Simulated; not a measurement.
# Ti2S4, a composed functional: a self-consistent calculation at fixed positions

Program: an electronic-structure code (development build), plane waves with its own PAW datasets. The cell is a known structure type with other elements put in, at an estimated volume. It was generated, and needn't be a real material.

## Input

Lengths are in Å, energies in eV and positions fractional. Keys for the starting density, mixing and convergence are left out.

```yaml
crystal:
  lattice:
    - [0.0, 4.657438, 0.0]
    - [4.657438, 0.0, 0.0]
    - [2.328719, 2.328719, -5.856928]
  atoms:
    - { symbol: Ti, position: [0.0, 0.0, 0.0], spin: 1.0 }
    - { symbol: Ti, position: [0.75, 0.25, 0.5], spin: 1.0 }
    - { symbol: S, position: [0.21017, 0.21017, 0.57966] }
    - { symbol: S, position: [0.96017, 0.46017, 0.07966] }
    - { symbol: S, position: [0.53983, 0.03983, 0.92034] }
    - { symbol: S, position: [0.78983, 0.78983, 0.42034] }
kpoints:
  mp_grid: { grid: [3, 3, 2], shift: [0, 0, 0] }
magnetization:
  spin_polarized: true
scf:
  occupations: { method: fermi_dirac }
hamiltonian:
  pseudopotentials: { kind: paw }
  xc:
    exchange: pbe
    correlation: pbe
    exx: { coeff: 0.269, omega: 0.119 }
basis:
  ecutwfc: 420
```

## Result

The hybrid ran on the mesh above. Its free energy and density were then corrected to a 4×4×3 mesh, by adding the change that a PBE run showed between the two meshes.

- Free energy: -8615.6074 eV per cell, -1435.9346 eV per atom (its zero depends on the PAW datasets)
- Valence electrons: 48
- k-points at the start of the run: 8
- Spin: collinear, with every site's spin moment under 0.01 μB

Electrons near each atom are the smooth valence density's integral over a sphere (radii in Å: Ti 1.40, S 1.32). The spheres may overlap, only waves up to 11 Å⁻¹ are summed, and the values aren't ionic charges.

| Atom | Electrons |
|---|---|
| Ti 1 | 10.97 |
| Ti 2 | 10.97 |
| S 3 | 5.45 |
| S 4 | 5.45 |
| S 5 | 5.45 |
| S 6 | 5.45 |

Long-wave Fourier components of the smooth valence density, as its integral over the cell times exp(-iG·r), in electrons:

| h k l | d, Å | Re | Im |
|---|---|---|---|
| 0 1 0 | 4.328 | 10.9 | -10.9 |
| 0 1 1 | 4.328 | 10.9 | 10.9 |
| 1 0 0 | 4.328 | 10.9 | 10.9 |
| 1 0 1 | 4.328 | 10.9 | -10.9 |
| 0 1 2 | 2.992 | 3.45 | -3.45 |
| 0 1 -1 | 2.992 | 3.45 | 3.45 |
| 1 0 2 | 2.992 | 3.45 | 3.45 |
| 1 0 -1 | 2.992 | 3.45 | -3.45 |
| 0 0 2 | 2.929 | 19.3 | 0.00 |
| 1 1 0 | 2.871 | 5.25 | 0.00 |
| 1 1 2 | 2.871 | 5.25 | 0.00 |
| 1 -1 1 | 2.871 | 5.24 | 0.00 |
| 1 -1 -1 | 2.871 | 5.24 | 0.00 |
| 0 2 1 | 2.329 | 17.2 | 0.00 |

This state isn't known to be the ground state.
